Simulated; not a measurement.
# Hg2Se4SnNa2Ge2Au2, r2SCAN: a self-consistent calculation at fixed positions

Program: an electronic-structure code (development build), plane waves with its own PAW datasets. The cell is a stack of two films. It was generated, and needn't be a real material.

## Input

Lengths are in Å, energies in eV and positions fractional. Keys for the starting density, mixing and convergence are left out.

```yaml
crystal:
  lattice:
    - [5.904846, 0.028562, -0.041633]
    - [-0.571284, -5.84574, 0.000283]
    - [-0.077431, 0.006651, 10.884459]
  atoms:
    - { symbol: Hg, position: [0.396245, 0.303525, 0.363118] }
    - { symbol: Hg, position: [0.335636, 0.791621, 0.075751] }
    - { symbol: Se, position: [0.136278, 0.55146, 0.223494] }
    - { symbol: Se, position: [0.660786, 0.588655, 0.467255] }
    - { symbol: Se, position: [0.687665, 0.071773, 0.229825] }
    - { symbol: Se, position: [0.124638, 0.039018, 0.475365] }
    - { symbol: Sn, position: [0.881715, 0.284473, 0.082879] }
    - { symbol: Na, position: [0.871426, 0.172057, 0.752039] }
    - { symbol: Na, position: [0.437004, 0.53534, 0.816209] }
    - { symbol: Ge, position: [0.021623, 0.726706, 0.626591] }
    - { symbol: Ge, position: [0.288916, 0.02502, 0.669527] }
    - { symbol: Au, position: [0.311709, 0.049955, 0.917364] }
    - { symbol: Au, position: [0.964407, 0.679186, 0.908297] }
kpoints:
  mp_grid: { grid: [3, 3, 2], shift: [0.5, 0.5, 0.0] }
magnetization:
  spin_polarized: false
scf:
  occupations: { method: fermi_dirac, width: 0.1096 }
  lower_state_search: "off"
hamiltonian:
  pseudopotentials: { kind: paw }
  xc: r2scan
basis:
  ecutwfc: 500
```

## Result

- Free energy: -93513.6731 eV per cell, -7193.3595 eV per atom (its zero depends on the PAW datasets)
- Energy extrapolated to zero smearing: -93513.5421 eV per cell
- Valence electrons: 202
- k-points at the start of the run: 10
- Spin: not polarised

Electrons near each atom are the smooth valence density's integral over a sphere (radii in Å: Hg 1.40, Se 1.40, Sn 1.40, Na 1.40, Ge 1.40, Au 1.40). The spheres may overlap, only waves up to 11 Å⁻¹ are summed, and the values aren't ionic charges.

| Atom | Electrons |
|---|---|
| Hg 1 | 18.72 |
| Hg 2 | 18.89 |
| Se 3 | 15.15 |
| Se 4 | 14.92 |
| Se 5 | 15.15 |
| Se 6 | 15.18 |
| Sn 7 | 12.32 |
| Na 8 | 8.19 |
| Na 9 | 8.18 |
| Ge 10 | 12.82 |
| Ge 11 | 13.06 |
| Au 12 | 18.01 |
| Au 13 | 17.78 |

Long-wave Fourier components of the smooth valence density, as its integral over the cell times exp(-iG·r), in electrons:

| h k l | d, Å | Re | Im |
|---|---|---|---|
| 0 0 1 | 10.884 | 8.87 | -9.10 |
| 1 0 0 | 5.874 | 9.69 | -35.7 |
| 0 1 0 | 5.843 | 12.3 | 6.32 |
| 0 0 2 | 5.442 | 7.59 | 7.41 |
| 1 0 -1 | 5.200 | -2.06 | -22.4 |
| 0 1 -1 | 5.151 | 20.6 | -1.66 |
| 0 1 1 | 5.145 | -14.7 | 26.2 |
| 1 0 1 | 5.138 | 11.5 | 10.7 |
| 1 -1 0 | 4.372 | -13.5 | -35.9 |
| 1 -1 -1 | 4.070 | -84.6 | 3.17 |
| 1 -1 1 | 4.043 | -19.6 | 33.7 |
| 1 0 -2 | 4.021 | 1.47 | 11.8 |
| 0 1 -2 | 3.985 | -12.0 | 31.8 |
| 0 1 2 | 3.980 | 20.0 | 6.86 |

This state isn't known to be the ground state.
